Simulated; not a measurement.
# Se4Mo2, a composed functional: a self-consistent calculation at fixed positions

Program: an electronic-structure code (development build), plane waves with its own PAW datasets. The cell is strained, with displaced atoms. It was generated, and needn't be a real material.

## Input

Lengths are in Å, energies in eV and positions fractional. Keys for the starting density, mixing and convergence are left out.

```yaml
crystal:
  lattice:
    - [1.699834, 2.827511, -0.04281]
    - [-1.592018, 2.765264, -0.02851]
    - [-0.056102, -0.16155, 13.058536]
  atoms:
    - { symbol: Se, position: [0.377964, 0.395835, 0.619849] }
    - { symbol: Se, position: [0.578985, 0.660615, 0.118315] }
    - { symbol: Se, position: [0.327314, 0.307271, 0.875829] }
    - { symbol: Se, position: [0.606483, 0.674159, 0.378545] }
    - { symbol: Mo, position: [0.31162, 0.288531, 0.265653], spin: 2.0 }
    - { symbol: Mo, position: [0.669253, 0.637887, 0.746489], spin: 2.0 }
kpoints:
  mp_grid: { grid: [4, 4, 1], shift: [0, 0, 0] }
magnetization:
  spin_polarized: true
scf:
  occupations: { method: fermi_dirac }
hamiltonian:
  pseudopotentials: { kind: paw }
  xc: { exchange: pbesol, correlation: pbesol, exx: { coeff: 0.304 } }
basis:
  ecutwfc: 420
```

## Result

The hybrid ran on the mesh above. Its free energy and density were then corrected to a 6×6×2 mesh, by adding the change that a PBEsol run showed between the two meshes.

- Free energy: -31607.4046 eV per cell, -5267.9008 eV per atom (its zero depends on the PAW datasets)
- Valence electrons: 92
- k-points at the start of the run: 10
- Spin: collinear, with every site's spin moment under 0.01 μB

Electrons near each atom are the smooth valence density's integral over a sphere (radii in Å: Se 1.40, Mo 1.40). The spheres may overlap, only waves up to 11 Å⁻¹ are summed, and the values aren't ionic charges.

| Atom | Electrons |
|---|---|
| Se 1 | 15.34 |
| Se 2 | 14.96 |
| Se 3 | 15.18 |
| Se 4 | 15.50 |
| Mo 5 | 12.87 |
| Mo 6 | 12.93 |

Long-wave Fourier components of the smooth valence density, as its integral over the cell times exp(-iG·r), in electrons:

| h k l | d, Å | Re | Im |
|---|---|---|---|
| 0 0 1 | 13.055 | -1.71 | 0.36 |
| 0 0 2 | 6.528 | -21.0 | 1.90 |
| 0 0 3 | 4.352 | 3.44 | -1.12 |
| 0 0 4 | 3.264 | -29.4 | -4.57 |
| 1 0 0 | 2.884 | -36.6 | -5.48 |
| 1 0 -1 | 2.827 | -4.82 | -4.29 |
| 1 0 1 | 2.804 | 7.98 | 0.71 |
| 1 1 0 | 2.794 | -14.9 | -4.95 |
| 0 1 0 | 2.789 | -28.4 | 0.49 |
| 1 1 -1 | 2.746 | 12.2 | -2.77 |
| 0 1 -1 | 2.731 | -8.13 | 2.07 |
| 0 1 1 | 2.724 | 14.2 | -5.90 |
| 1 1 1 | 2.719 | -18.9 | -2.10 |
| 1 0 -2 | 2.657 | 2.20 | -2.67 |

This state isn't known to be the ground state.
